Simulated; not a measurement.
# CuC2N2Se2, r2SCAN with spin-orbit coupling: a self-consistent calculation at fixed positions

Program: an electronic-structure code (development build), plane waves with its own PAW datasets. The cell is a known structure type with other elements put in, at an estimated volume. It was generated, and needn't be a real material.

## Input

Lengths are in Å, energies in eV and positions fractional. Keys for the starting density, mixing and convergence are left out.

```yaml
crystal:
  lattice:
    - [4.111131, 0.0, 0.0]
    - [1.74328, 5.445771, 0.0]
    - [0.547229, 1.160168, 6.239618]
  atoms:
    - { symbol: Cu, position: [0.0, 0.0, 0.0], spin: 1, spin_axis: [0.08591, 0.18213, 0.97952] }
    - { symbol: C, position: [0.22451, 0.51547, 0.78756] }
    - { symbol: C, position: [0.77549, 0.48453, 0.21244] }
    - { symbol: "N", position: [0.84415, 0.28463, 0.15861] }
    - { symbol: "N", position: [0.15585, 0.71537, 0.84139] }
    - { symbol: Se, position: [0.32667, 0.22294, 0.71543] }
    - { symbol: Se, position: [0.67333, 0.77706, 0.28457] }
kpoints:
  mp_grid: { grid: [5, 4, 3], shift: [0.5, 0.0, 0.0] }
magnetization:
  noncollinear: true
  spin_orbit: true
scf:
  occupations: { method: fermi_dirac, width: 0.0276 }
hamiltonian:
  pseudopotentials: { kind: paw_fr }
  xc: r2scan
basis:
  ecutwfc: 500
```

## Result

- Free energy: -18849.3992 eV per cell, -2692.7713 eV per atom (its zero depends on the PAW datasets)
- Energy extrapolated to zero smearing: -18849.3992 eV per cell
- Valence electrons: 69
- k-points at the start of the run: 31
- Spin: spinor wavefunctions
- Total spin moment of the cell: about (-0.1, -0.2, -1.0) μB

Electrons near each atom are the smooth valence density's integral over a sphere (radii in Å: Cu 1.40, C 1.06, N 1.02, Se 1.40). The spheres may overlap, only waves up to 11 Å⁻¹ are summed, and the values aren't ionic charges. The spin moments are the program's own, under a smooth weight round each atom that overlaps its neighbours', so an atom can show some of a neighbour's spin and they needn't add up to the total.

| Atom | Electrons | Spin moment (x, y, z), μB |
|---|---|---|
| Cu 1 | 18.49 | -0.04, -0.09, -0.48 |
| C 2 | 4.66 | 0.00, -0.01, -0.03 |
| C 3 | 4.66 | 0.00, -0.01, -0.03 |
| N 4 | 5.26 | -0.01, -0.02, -0.12 |
| N 5 | 5.26 | -0.01, -0.02, -0.12 |
| Se 6 | 15.35 | -0.01, -0.02, -0.10 |
| Se 7 | 15.35 | -0.01, -0.02, -0.10 |

Long-wave Fourier components of the smooth valence density, as its integral over the cell times exp(-iG·r), in electrons:

| h k l | d, Å | Re | Im |
|---|---|---|---|
| 0 0 1 | 6.240 | 18.0 | 0.00 |
| 0 1 0 | 5.354 | 13.5 | 0.00 |
| 0 1 1 | 4.489 | 31.2 | 0.00 |
| 1 0 0 | 3.914 | 9.74 | 0.00 |
| 0 1 -1 | 3.739 | -4.04 | 0.00 |
| 1 1 0 | 3.726 | -2.55 | 0.00 |
| 1 1 1 | 3.438 | 6.36 | 0.00 |
| 1 0 1 | 3.356 | 49.4 | 0.00 |
| 1 0 -1 | 3.276 | -9.81 | 0.00 |
| 0 0 2 | 3.120 | -12.3 | 0.00 |
| 1 1 -1 | 3.003 | 36.2 | 0.00 |
| 0 1 2 | 2.939 | 0.49 | 0.00 |
| 1 -1 0 | 2.792 | 23.6 | 0.00 |
| 0 2 0 | 2.677 | -7.23 | 0.00 |

This state isn't known to be the ground state.
